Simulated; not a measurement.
# NbKO3, B3LYP5: a self-consistent calculation at fixed positions

Program: an electronic-structure code (development build), plane waves with its own PAW datasets. The cell is strained, with displaced atoms. It was generated, and needn't be a real material.

## Input

Lengths are in Å, energies in eV and positions fractional. Keys for the starting density, mixing and convergence are left out.

```yaml
crystal:
  lattice:
    - [-2.761555, 0.04991, 2.842212]
    - [0.067283, -3.99578, -0.002285]
    - [2.852876, -0.046618, 2.933166]
  atoms:
    - { symbol: Nb, position: [0.012971, 0.996563, 0.995667], spin: 1.0 }
    - { symbol: K, position: [0.510575, 0.49754, 0.549713] }
    - { symbol: O, position: [0.026027, 0.538005, 0.986151] }
    - { symbol: O, position: [0.028256, 0.992763, 0.538995] }
    - { symbol: O, position: [0.56062, 0.033736, 0.036287] }
kpoints:
  mp_grid: { grid: [3, 3, 3], shift: [0, 0, 0] }
magnetization:
  spin_polarized: true
scf:
  occupations: { method: fermi_dirac }
hamiltonian:
  pseudopotentials: { kind: paw }
  xc: b3lyp5
basis:
  ecutwfc: 420
```

## Result

The hybrid ran on the mesh above. Its free energy and density were then corrected to a 5×5×5 mesh, by adding the change that a BLYP run showed between the two meshes.

- Free energy: -7812.2683 eV per cell, -1562.4537 eV per atom (its zero depends on the PAW datasets)
- Valence electrons: 40
- k-points at the start of the run: 14
- Spin: collinear, with every site's spin moment under 0.01 μB

Electrons near each atom are the smooth valence density's integral over a sphere (radii in Å: Nb 1.40, K 1.40, O 0.95). The spheres may overlap, only waves up to 11 Å⁻¹ are summed, and the values aren't ionic charges.

| Atom | Electrons |
|---|---|
| Nb 1 | 12.27 |
| K 2 | 7.93 |
| O 3 | 5.84 |
| O 4 | 5.80 |
| O 5 | 5.85 |

Long-wave Fourier components of the smooth valence density, as the integral over the cell of the density times exp(-iG·r), in electrons:

| h k l | d, Å | Re | Im |
|---|---|---|---|
| 0 0 1 | 4.089 | 7.74 | 2.77 |
| 0 1 0 | 3.994 | 7.39 | 0.50 |
| 1 0 0 | 3.960 | 7.55 | -0.06 |
| 0 1 1 | 2.891 | 6.24 | -1.37 |
| 1 0 1 | 2.887 | 7.59 | 1.97 |
| 1 -1 0 | 2.849 | 6.52 | -1.59 |
| 0 1 -1 | 2.824 | 6.71 | 1.72 |
| 1 0 -1 | 2.805 | 6.24 | -0.22 |
| 1 1 0 | 2.777 | 7.47 | 3.01 |
| 1 -1 1 | 2.342 | -9.09 | 3.65 |
| 1 1 1 | 2.337 | -8.18 | 6.52 |
| 1 -1 -1 | 2.333 | -10.0 | -1.78 |
| 1 1 -1 | 2.260 | -8.94 | 1.25 |
| 0 0 2 | 2.045 | 15.2 | -3.96 |

This state isn't known to be the ground state.
